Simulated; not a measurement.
# Nb2MnBa3O9, PBE: a self-consistent calculation at fixed positions

Program: an electronic-structure code (development build), plane waves with its own PAW datasets. The cell matches entry 1528696 of the Crystallography Open Database, at 1.042 times its volume per atom.

## Input

Lengths are in Å, energies in eV and positions fractional. Keys for the starting density, mixing and convergence are left out.

```yaml
crystal:
  lattice:
    - [2.946472, 5.103426, 0.0]
    - [-2.946462, 5.103426, 0.0]
    - [0.0, 0.0, 7.242547]
  atoms:
    - { symbol: Nb, position: [0.3333, 0.3334, 0.174] }
    - { symbol: Nb, position: [0.6667, 0.6666, 0.826] }
    - { symbol: Mn, position: [0.0, 0.0, 0.5] }
    - { symbol: Ba, position: [0.0, 0.0, 0.0] }
    - { symbol: Ba, position: [0.3333, 0.3334, 0.6659] }
    - { symbol: Ba, position: [0.6667, 0.6666, 0.3341] }
    - { symbol: O, position: [0.5, 0.5, 0.0] }
    - { symbol: O, position: [0.0, 0.5, 0.0] }
    - { symbol: O, position: [0.5, 1.0, 0.0] }
    - { symbol: O, position: [0.1732, 0.1732, 0.3216] }
    - { symbol: O, position: [0.6536, 0.1732, 0.3216] }
    - { symbol: O, position: [0.1732, 0.6536, 0.3216] }
    - { symbol: O, position: [0.3464, 0.8268, 0.6784] }
    - { symbol: O, position: [0.8268, 0.8268, 0.6784] }
    - { symbol: O, position: [0.8268, 0.3464, 0.6784] }
kpoints:
  mp_grid: { grid: [4, 4, 3], shift: [0.0, 0.0, 0.0] }
magnetization:
  spin_polarized: false
scf:
  occupations: { method: fermi_dirac }
  lower_state_search: "off"
hamiltonian:
  pseudopotentials: { kind: paw }
  xc: pbe
basis:
  ecutwfc: 420
```

## Result

- Free energy: -35975.8835 eV per cell, -2398.3922 eV per atom (its zero depends on the PAW datasets)
- Energy extrapolated to zero smearing: -35975.7768 eV per cell
- Valence electrons: 125
- k-points at the start of the run: 17
- Spin: not polarised

Electrons near each atom are the smooth valence density's integral over a sphere (radii in Å: Nb 1.40, Mn 1.40, Ba 1.40, O 0.95). The spheres may overlap, only waves up to 11 Å⁻¹ are summed, and the values aren't ionic charges.

| Atom | Electrons |
|---|---|
| Nb 1 | 11.88 |
| Nb 2 | 11.88 |
| Mn 3 | 14.22 |
| Ba 4 | 7.38 |
| Ba 5 | 7.36 |
| Ba 6 | 7.36 |
| O 7 | 5.69 |
| O 8 | 5.69 |
| O 9 | 5.69 |
| O 10 | 5.67 |
| O 11 | 5.67 |
| O 12 | 5.67 |
| O 13 | 5.67 |
| O 14 | 5.67 |
| O 15 | 5.67 |

Long-wave Fourier components of the smooth valence density, as its integral over the cell times exp(-iG·r), in electrons:

| h k l | d, Å | Re | Im |
|---|---|---|---|
| 0 0 1 | 7.242 | -1.29 | 0.00 |
| 1 1 0 | 5.103 | 1.46 | 0.00 |
| 1 0 0 | 5.103 | 1.46 | 0.00 |
| 0 1 0 | 5.103 | 1.44 | 0.00 |
| 1 1 1 | 4.172 | -0.43 | 0.00 |
| 1 1 -1 | 4.172 | -29.1 | 0.00 |
| 1 0 1 | 4.172 | -29.1 | 0.00 |
| 1 0 -1 | 4.172 | -0.43 | 0.00 |
| 0 1 1 | 4.172 | -29.1 | 0.00 |
| 0 1 -1 | 4.172 | -0.43 | 0.00 |
| 0 0 2 | 3.621 | -1.33 | 0.00 |
| 1 1 2 | 2.953 | 20.1 | 0.00 |
| 1 1 -2 | 2.953 | 4.97 | 0.00 |
| 1 0 2 | 2.953 | 4.97 | 0.00 |

This state isn't known to be the ground state.
